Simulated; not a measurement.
# ZnKCs2F6, r2SCAN: a self-consistent calculation at fixed positions

Program: an electronic-structure code (development build), plane waves with its own PAW datasets. The cell is a known structure type with other elements put in, then strained and with its atoms displaced. It was generated, and needn't be a real material.

## Input

Lengths are in Å, energies in eV and positions fractional. Keys for the starting density, mixing and convergence are left out.

```yaml
crystal:
  lattice:
    - [0.046749, 4.707502, 4.602573]
    - [4.631697, -0.024199, 4.673521]
    - [4.604631, 4.751384, 0.002868]
  atoms:
    - { symbol: Zn, position: [0.021243, 0.99358, 0.9981] }
    - { symbol: K, position: [0.496122, 0.507249, 0.514721] }
    - { symbol: Cs, position: [0.245267, 0.246482, 0.245902] }
    - { symbol: Cs, position: [0.764016, 0.74818, 0.738168] }
    - { symbol: F, position: [0.204494, 0.2223, 0.779924] }
    - { symbol: F, position: [0.791194, 0.78433, 0.214828] }
    - { symbol: F, position: [0.789811, 0.206386, 0.209448] }
    - { symbol: F, position: [0.237429, 0.783118, 0.7788] }
    - { symbol: F, position: [0.207317, 0.789013, 0.212341] }
    - { symbol: F, position: [0.779617, 0.217778, 0.782629] }
kpoints:
  mp_grid: { grid: [4, 4, 4], shift: [0.5, 0.5, 0.5] }
magnetization:
  spin_polarized: false
scf:
  occupations: { method: methfessel_paxton, width: 0.1182 }
  lower_state_search: "off"
hamiltonian:
  pseudopotentials: { kind: paw }
  xc: r2scan
basis:
  ecutwfc: 500
```

## Result

- Free energy: -21107.0855 eV per cell, -2110.7085 eV per atom (its zero depends on the PAW datasets)
- Energy extrapolated to zero smearing: -21107.0774 eV per cell
- Valence electrons: 81
- k-points at the start of the run: 32
- Spin: not polarised

Electrons near each atom are the smooth valence density's integral over a sphere (radii in Å: Zn 1.40, K 1.40, Cs 1.40, F 0.96). The spheres may overlap, only waves up to 11 Å⁻¹ are summed, and the values aren't ionic charges.

| Atom | Electrons |
|---|---|
| Zn 1 | 11.83 |
| K 2 | 7.85 |
| Cs 3 | 6.67 |
| Cs 4 | 6.67 |
| F 5 | 6.69 |
| F 6 | 6.67 |
| F 7 | 6.67 |
| F 8 | 6.69 |
| F 9 | 6.71 |
| F 10 | 6.66 |

Long-wave Fourier components of the smooth valence density, as its integral over the cell times exp(-iG·r), in electrons:

| h k l | d, Å | Re | Im |
|---|---|---|---|
| 0 1 0 | 5.424 | 11.9 | 0.72 |
| 1 1 1 | 5.388 | 12.9 | 0.07 |
| 0 0 1 | 5.380 | 11.3 | 0.98 |
| 1 0 0 | 5.314 | 12.4 | -1.53 |
| 1 0 1 | 4.741 | 19.7 | -2.80 |
| 1 1 0 | 4.636 | 19.9 | -1.26 |
| 0 1 1 | 4.594 | 19.9 | -2.07 |
| 0 1 -1 | 3.339 | 11.8 | 1.01 |
| 1 1 2 | 3.307 | 12.1 | -1.55 |
| 1 -1 0 | 3.292 | 11.6 | -0.43 |
| 2 1 1 | 3.291 | 11.9 | -4.46 |
| 1 2 1 | 3.290 | 12.3 | -0.72 |
| 1 0 -1 | 3.237 | 11.4 | 0.47 |
| 1 -1 1 | 2.857 | -0.07 | -1.82 |

This state isn't known to be the ground state.
